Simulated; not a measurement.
# CeIn3, PBE: a self-consistent calculation at fixed positions

Program: an electronic-structure code (development build), plane waves with its own PAW datasets. The cell is a slab in vacuum. It was generated, and needn't be a real material.

## Input

Lengths are in Å, energies in eV and positions fractional. Keys for the starting density, mixing and convergence are left out.

```yaml
crystal:
  lattice:
    - [6.516252, 0.0, 0.0]
    - [0.00282, 4.615163, 0.0]
    - [0.0, 0.0, 18.57802594]
  atoms:
    - { symbol: Ce, position: [0.125041, 0.020983, 0.46505561] }
    - { symbol: In, position: [0.612428, 0.986548, 0.45752977] }
    - { symbol: In, position: [0.869519, 0.507838, 0.54247023] }
    - { symbol: In, position: [0.350514, 0.505928, 0.53427167] }
kpoints:
  mp_grid: { grid: [3, 4, 1], shift: [0.0, 0.5, 0.0] }
magnetization:
  spin_polarized: false
scf:
  occupations: { method: fermi_dirac }
  lower_state_search: "off"
hamiltonian:
  pseudopotentials: { kind: paw }
  xc: pbe
efield:
  axis: 3
  dipole_correction: true
  amplitude: 0.232
basis:
  ecutwfc: 420
```

## Result

- Free energy: -23367.0713 eV per cell, -5841.7678 eV per atom (its zero depends on the PAW datasets)
- Energy extrapolated to zero smearing: -23366.8851 eV per cell
- Valence electrons: 51
- k-points at the start of the run: 6
- Spin: not polarised

Electrons near each atom are the smooth valence density's integral over a sphere (radii in Å: Ce 1.40, In 1.40). The spheres may overlap, only waves up to 11 Å⁻¹ are summed, and the values aren't ionic charges.

| Atom | Electrons |
|---|---|
| Ce 1 | 9.39 |
| In 2 | 11.41 |
| In 3 | 11.39 |
| In 4 | 11.47 |

Long-wave Fourier components of the smooth valence density, as its integral over the cell times exp(-iG·r), in electrons:

| h k l | d, Å | Re | Im |
|---|---|---|---|
| 0 0 1 | 18.578 | -48.5 | 0.19 |
| 0 0 2 | 9.289 | 41.7 | -0.51 |
| 1 0 0 | 6.516 | -1.06 | -0.10 |
| 0 0 3 | 6.193 | -32.1 | 0.98 |
| 1 0 1 | 6.149 | 1.41 | 1.78 |
| 1 0 -1 | 6.149 | 0.66 | -1.27 |
| 1 0 2 | 5.335 | -1.69 | -3.43 |
| 1 0 -2 | 5.335 | -0.25 | 2.11 |
| 0 0 4 | 4.644 | 21.5 | -1.54 |
| 0 1 0 | 4.615 | -2.45 | 0.69 |
| 1 0 3 | 4.489 | 1.92 | 4.78 |
| 1 0 -3 | 4.489 | -0.17 | -2.35 |
| 0 1 1 | 4.479 | 2.26 | -9.42 |
| 0 1 -1 | 4.479 | 2.61 | 8.10 |

This state isn't known to be the ground state.
